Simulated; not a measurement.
# Hg3Sr, r2SCAN: a self-consistent calculation at fixed positions

Program: an electronic-structure code (development build), plane waves with its own PAW datasets. The cell is a known structure type with other elements put in, then strained and with its atoms displaced. It was generated, and needn't be a real material.

## Input

Lengths are in Å, energies in eV and positions fractional. Keys for the starting density, mixing and convergence are left out.

```yaml
crystal:
  lattice:
    - [4.652515, 0.000933, -0.015746]
    - [0.000933, 4.636778, -0.004601]
    - [-0.015969, -0.004666, 4.711501]
  atoms:
    - { symbol: Hg, position: [0.475551, 0.513459, 0.013297] }
    - { symbol: Hg, position: [0.975398, 0.497736, 0.527854] }
    - { symbol: Hg, position: [0.510716, 0.999226, 0.539464] }
    - { symbol: Sr, position: [0.987695, 0.974046, 0.013062] }
kpoints:
  mp_grid: { grid: [4, 4, 4], shift: [0.5, 0.5, 0.5] }
magnetization:
  spin_polarized: false
scf:
  occupations: { method: fermi_dirac }
  lower_state_search: "off"
hamiltonian:
  pseudopotentials: { kind: paw }
  xc: r2scan
basis:
  ecutwfc: 500
```

## Result

- Free energy: -45040.1395 eV per cell, -11260.0349 eV per atom (its zero depends on the PAW datasets)
- Energy extrapolated to zero smearing: -45040.1028 eV per cell
- Valence electrons: 70
- k-points at the start of the run: 32
- Spin: not polarised

Electrons near each atom are the smooth valence density's integral over a sphere (radii in Å: Hg 1.40, Sr 1.40). The spheres may overlap, only waves up to 11 Å⁻¹ are summed, and the values aren't ionic charges.

| Atom | Electrons |
|---|---|
| Hg 1 | 18.62 |
| Hg 2 | 18.62 |
| Hg 3 | 18.62 |
| Sr 4 | 8.07 |

Long-wave Fourier components of the smooth valence density, as its integral over the cell times exp(-iG·r), in electrons:

| h k l | d, Å | Re | Im |
|---|---|---|---|
| 0 0 1 | 4.711 | -8.78 | 4.93 |
| 1 0 0 | 4.652 | -9.42 | 1.63 |
| 0 1 0 | 4.637 | -9.46 | 2.34 |
| 1 0 -1 | 3.322 | -7.61 | -4.34 |
| 0 1 -1 | 3.308 | -8.38 | 0.41 |
| 0 1 1 | 3.301 | -8.00 | 3.79 |
| 1 0 1 | 3.299 | -9.03 | -4.86 |
| 1 1 0 | 3.285 | -8.35 | 0.74 |
| 1 -1 0 | 3.284 | -8.62 | 1.84 |
| 1 1 -1 | 2.702 | 36.9 | 8.93 |
| 1 -1 -1 | 2.698 | 36.7 | 9.11 |
| 1 -1 1 | 2.690 | 37.2 | -2.88 |
| 1 1 1 | 2.687 | 37.3 | -3.09 |
| 0 0 2 | 2.356 | 30.6 | -10.2 |

This state isn't known to be the ground state.
